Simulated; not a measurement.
# Cu4Te6Hf2, PBE: a self-consistent calculation at fixed positions

Program: an electronic-structure code (development build), plane waves with its own PAW datasets. The cell is strained, with displaced atoms. It was generated, and needn't be a real material.

## Input

Lengths are in Å, energies in eV and positions fractional. Keys for the starting density, mixing and convergence are left out.

```yaml
crystal:
  lattice:
    - [-0.039641, 4.060842, -0.006583]
    - [10.135379, -2.129122, -0.008582]
    - [0.909753, 0.002832, -7.232608]
  atoms:
    - { symbol: Cu, position: [0.990924, 0.906049, 0.174453] }
    - { symbol: Cu, position: [0.048879, 0.091538, 0.905102] }
    - { symbol: Te, position: [0.404566, 0.862826, 0.379753] }
    - { symbol: Te, position: [0.45701, 0.144501, 0.645202] }
    - { symbol: Te, position: [0.289662, 0.528594, 0.803891] }
    - { symbol: Te, position: [0.799556, 0.472929, 0.197402] }
    - { symbol: Cu, position: [0.338578, 0.557717, 0.405683] }
    - { symbol: Cu, position: [0.676137, 0.398039, 0.541517] }
    - { symbol: Te, position: [0.931605, 0.849749, 0.800535] }
    - { symbol: Te, position: [0.125332, 0.190112, 0.207824] }
    - { symbol: Hf, position: [0.38656, 0.731123, 0.077395] }
    - { symbol: Hf, position: [0.751334, 0.277442, 0.969928] }
kpoints:
  mp_grid: { grid: [5, 2, 3], shift: [0.0, 0.5, 0.0] }
magnetization:
  spin_polarized: false
scf:
  occupations: { method: fermi_dirac }
  lower_state_search: "off"
hamiltonian:
  pseudopotentials: { kind: paw }
  xc: pbe
basis:
  ecutwfc: 420
```

## Result

- Free energy: -99824.9536 eV per cell, -8318.7461 eV per atom (its zero depends on the PAW datasets)
- Energy extrapolated to zero smearing: -99824.9227 eV per cell
- Valence electrons: 224
- k-points at the start of the run: 15
- Spin: not polarised

Electrons near each atom are the smooth valence density's integral over a sphere (radii in Å: Cu 1.40, Te 1.40, Hf 1.40). The spheres may overlap, only waves up to 11 Å⁻¹ are summed, and the values aren't ionic charges.

| Atom | Electrons |
|---|---|
| Cu 1 | 18.74 |
| Cu 2 | 18.77 |
| Te 3 | 14.24 |
| Te 4 | 14.16 |
| Te 5 | 14.08 |
| Te 6 | 14.21 |
| Cu 7 | 18.38 |
| Cu 8 | 18.42 |
| Te 9 | 14.12 |
| Te 10 | 14.32 |
| Hf 11 | 23.82 |
| Hf 12 | 24.06 |

Long-wave Fourier components of the smooth valence density, as its integral over the cell times exp(-iG·r), in electrons:

| h k l | d, Å | Re | Im |
|---|---|---|---|
| 0 1 0 | 10.034 | -4.63 | -6.17 |
| 0 0 1 | 7.231 | 33.7 | -16.6 |
| 0 1 1 | 6.252 | 47.0 | 3.46 |
| 0 1 -1 | 5.545 | -0.17 | -5.87 |
| 0 2 0 | 5.017 | -5.27 | 10.9 |
| 0 2 1 | 4.389 | -22.0 | -7.18 |
| 1 -1 0 | 3.995 | -1.03 | 2.01 |
| 1 0 0 | 3.964 | -0.67 | -9.35 |
| 0 2 -1 | 3.898 | -49.3 | -10.9 |
| 0 0 2 | 3.616 | 7.71 | 1.17 |
| 0 1 2 | 3.547 | -17.6 | -19.8 |
| 1 -1 -1 | 3.530 | -6.00 | 12.6 |
| 1 0 1 | 3.518 | 27.2 | 5.46 |
| 1 -2 0 | 3.502 | 63.0 | -17.9 |

This state isn't known to be the ground state.
